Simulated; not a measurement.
# Yb4Fe4Au4, a composed functional: a self-consistent calculation at fixed positions

Program: an electronic-structure code (development build), plane waves with its own PAW datasets. The cell is a known structure type with other elements put in, then strained and with its atoms displaced. It was generated, and needn't be a real material.

## Input

Lengths are in Å, energies in eV and positions fractional. Keys for the starting density, mixing and convergence are left out.

```yaml
crystal:
  lattice:
    - [6.852515, 0.005775, 0.000425]
    - [0.003417, 4.054609, -0.009854]
    - [0.000509, -0.019934, 8.184476]
  atoms:
    - { symbol: Yb, position: [0.023386, 0.278586, 0.677332] }
    - { symbol: Yb, position: [0.444219, 0.759383, 0.158134] }
    - { symbol: Yb, position: [0.514933, 0.313378, 0.846633] }
    - { symbol: Yb, position: [0.964168, 0.711773, 0.350645] }
    - { symbol: Fe, position: [0.096576, 0.221877, 0.071976] }
    - { symbol: Fe, position: [0.382731, 0.770591, 0.546483] }
    - { symbol: Fe, position: [0.660095, 0.263527, 0.469078] }
    - { symbol: Fe, position: [0.850549, 0.706813, 0.936638] }
    - { symbol: Au, position: [0.202712, 0.199272, 0.386793] }
    - { symbol: Au, position: [0.22046, 0.775744, 0.905222] }
    - { symbol: Au, position: [0.778766, 0.252641, 0.130091] }
    - { symbol: Au, position: [0.747866, 0.72326, 0.685243] }
kpoints:
  mp_grid: { grid: [3, 5, 3], shift: [0.0, 0.0, 0.5] }
magnetization:
  spin_polarized: false
scf:
  occupations: { method: cold, width: 0.0133 }
  lower_state_search: standard
hamiltonian:
  pseudopotentials: { kind: paw }
  xc: { exchange: r2scan, correlation: pbe }
basis:
  ecutwfc: 500
```

## Result

- Free energy: -125794.4973 eV per cell, -10482.8748 eV per atom (its zero depends on the PAW datasets)
- Energy extrapolated to zero smearing: -125794.4975 eV per cell
- Valence electrons: 236
- k-points at the start of the run: 23
- Spin: not polarised

Electrons near each atom are the smooth valence density's integral over a sphere (radii in Å: Yb 1.40, Fe 1.40, Au 1.40). The spheres may overlap, only waves up to 11 Å⁻¹ are summed, and the values aren't ionic charges.

| Atom | Electrons |
|---|---|
| Yb 1 | 22.22 |
| Yb 2 | 22.13 |
| Yb 3 | 22.18 |
| Yb 4 | 22.25 |
| Fe 5 | 15.91 |
| Fe 6 | 15.34 |
| Fe 7 | 15.31 |
| Fe 8 | 16.05 |
| Au 9 | 18.17 |
| Au 10 | 18.17 |
| Au 11 | 18.17 |
| Au 12 | 18.32 |

Long-wave Fourier components of the smooth valence density, as its integral over the cell times exp(-iG·r), in electrons:

| h k l | d, Å | Re | Im |
|---|---|---|---|
| 0 0 1 | 8.184 | 6.45 | 4.08 |
| 1 0 0 | 6.853 | 13.8 | 3.06 |
| 1 0 1 | 5.254 | -15.1 | -6.19 |
| 1 0 -1 | 5.254 | 1.73 | 5.17 |
| 0 0 2 | 4.092 | 5.53 | 3.18 |
| 0 1 0 | 4.055 | -10.7 | 1.17 |
| 0 1 -1 | 3.640 | -6.74 | 15.7 |
| 0 1 1 | 3.626 | 3.21 | -6.71 |
| 1 0 2 | 3.514 | 8.81 | -4.03 |
| 1 0 -2 | 3.513 | -16.9 | -13.9 |
| 1 1 0 | 3.492 | 3.54 | -26.1 |
| 1 -1 0 | 3.487 | -4.72 | -5.74 |
| 2 0 0 | 3.426 | 11.9 | 4.22 |
| 1 1 -1 | 3.217 | 20.0 | 5.74 |

This state isn't known to be the ground state.
